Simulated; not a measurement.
# U2N2Te2, a composed functional: a self-consistent calculation at fixed positions

Program: an electronic-structure code (development build), plane waves with its own PAW datasets. The cell matches entry 1523187 of the Crystallography Open Database, at 1.044 times its volume per atom.

## Input

Lengths are in Å, energies in eV and positions fractional. Keys for the starting density, mixing and convergence are left out.

```yaml
crystal:
  lattice:
    - [3.973227, 0.0, 0.0]
    - [0.0, 3.973227, 0.0]
    - [0.0, 0.0, 7.602976]
  atoms:
    - { symbol: U, position: [0.5, 0.0, 0.155] }
    - { symbol: U, position: [0.0, 0.5, 0.845] }
    - { symbol: "N", position: [0.0, 0.0, 0.0] }
    - { symbol: "N", position: [0.5, 0.5, 0.0] }
    - { symbol: Te, position: [0.5, 0.0, 0.631] }
    - { symbol: Te, position: [0.0, 0.5, 0.369] }
kpoints:
  mp_grid: { grid: [5, 5, 3], shift: [0.0, 0.0, 0.0] }
magnetization:
  spin_polarized: false
scf:
  occupations: { method: fermi_dirac }
  lower_state_search: "off"
hamiltonian:
  pseudopotentials: { kind: paw }
  xc: { exchange: { slater: 0.61, b88: 0.39 }, correlation: pbe }
basis:
  ecutwfc: 420
```

## Result

- Free energy: -42103.9194 eV per cell, -7017.3199 eV per atom (its zero depends on the PAW datasets)
- Energy extrapolated to zero smearing: -42103.7085 eV per cell
- Valence electrons: 70
- k-points at the start of the run: 12
- Spin: not polarised

Electrons near each atom are the smooth valence density's integral over a sphere (radii in Å: U 1.40, N 1.02, Te 1.40). The spheres may overlap, only waves up to 11 Å⁻¹ are summed, and the values aren't ionic charges.

| Atom | Electrons |
|---|---|
| U 1 | 10.98 |
| U 2 | 10.98 |
| N 3 | 4.89 |
| N 4 | 4.89 |
| Te 5 | 14.10 |
| Te 6 | 14.10 |

Long-wave Fourier components of the smooth valence density, as the integral over the cell of the density times exp(-iG·r), in electrons:

| h k l | d, Å | Re | Im |
|---|---|---|---|
| 0 0 1 | 7.603 | 3.04 | 0.00 |
| 0 0 2 | 3.801 | 0.68 | 0.00 |
| 0 1 1 | 3.521 | 0.00 | 4.32 |
| 0 1 -1 | 3.521 | 0.00 | -4.32 |
| 1 0 1 | 3.521 | 0.00 | -4.32 |
| 1 0 -1 | 3.521 | 0.00 | 4.32 |
| 1 1 0 | 2.809 | -20.7 | 0.00 |
| 1 -1 0 | 2.809 | -20.7 | 0.00 |
| 0 1 2 | 2.747 | 0.00 | -25.8 |
| 0 1 -2 | 2.747 | 0.00 | 25.8 |
| 1 0 2 | 2.747 | 0.00 | 25.8 |
| 1 0 -2 | 2.747 | 0.00 | -25.8 |
| 1 1 1 | 2.635 | 12.5 | 0.00 |
| 1 1 -1 | 2.635 | 12.5 | 0.00 |

This state isn't known to be the ground state.
